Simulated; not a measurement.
# In2Tl2Se4, PBE: a self-consistent calculation at fixed positions

Program: an electronic-structure code (development build), plane waves with its own PAW datasets. The cell is strained, with displaced atoms. It was generated, and needn't be a real material.

## Input

Lengths are in Å, energies in eV and positions fractional. Keys for the starting density, mixing and convergence are left out.

```yaml
crystal:
  lattice:
    - [-4.228823, 4.100484, 3.638509]
    - [4.014842, -4.036788, 3.311032]
    - [4.163518, 3.971484, -3.563389]
  atoms:
    - { symbol: In, position: [0.758403, 0.214427, 0.51644] }
    - { symbol: In, position: [0.257149, 0.718775, 0.472594] }
    - { symbol: Tl, position: [0.25975, 0.260161, 0.035742] }
    - { symbol: Tl, position: [0.696364, 0.70219, 0.909516] }
    - { symbol: Se, position: [0.696919, 0.201991, 0.902961] }
    - { symbol: Se, position: [0.115301, 0.257301, 0.482465] }
    - { symbol: Se, position: [0.328833, 0.837766, 0.163242] }
    - { symbol: Se, position: [0.834951, 0.666669, 0.493146] }
kpoints:
  mp_grid: { grid: [4, 4, 3], shift: [0.0, 0.0, 0.0] }
magnetization:
  spin_polarized: false
scf:
  occupations: { method: fermi_dirac }
  lower_state_search: "off"
hamiltonian:
  pseudopotentials: { kind: paw }
  xc: pbe
basis:
  ecutwfc: 420
```

## Result

- Free energy: -55963.5967 eV per cell, -6995.4496 eV per atom (its zero depends on the PAW datasets)
- Energy extrapolated to zero smearing: -55963.5953 eV per cell
- Valence electrons: 116
- k-points at the start of the run: 26
- Spin: not polarised

Electrons near each atom are the smooth valence density's integral over a sphere (radii in Å: In 1.40, Tl 1.40, Se 1.40). The spheres may overlap, only waves up to 11 Å⁻¹ are summed, and the values aren't ionic charges.

| Atom | Electrons |
|---|---|
| In 1 | 11.48 |
| In 2 | 11.35 |
| Tl 3 | 11.14 |
| Tl 4 | 11.18 |
| Se 5 | 14.85 |
| Se 6 | 15.00 |
| Se 7 | 15.04 |
| Se 8 | 14.88 |

Long-wave Fourier components of the smooth valence density, as the integral over the cell of the density times exp(-iG·r), in electrons:

| h k l | d, Å | Re | Im |
|---|---|---|---|
| 1 -1 0 | 5.784 | -12.2 | 3.34 |
| 0 0 1 | 5.697 | -11.4 | -3.55 |
| 1 0 -1 | 5.455 | 0.70 | -0.35 |
| 1 0 0 | 5.308 | 2.43 | 3.19 |
| 0 1 -1 | 5.216 | -0.75 | -0.28 |
| 0 1 0 | 5.135 | 0.45 | -3.65 |
| 1 -1 -1 | 4.083 | 2.55 | -9.68 |
| 1 -1 1 | 4.035 | 2.86 | 2.06 |
| 1 1 -1 | 3.469 | 12.7 | 3.59 |
| 2 -1 -1 | 3.329 | -31.5 | -0.94 |
| 2 -1 0 | 3.282 | 28.4 | 0.99 |
| 1 0 -2 | 3.273 | 37.8 | 5.99 |
| 0 1 -2 | 3.207 | -15.5 | -8.08 |
| 1 0 1 | 3.178 | -45.0 | 0.20 |

This state isn't known to be the ground state.
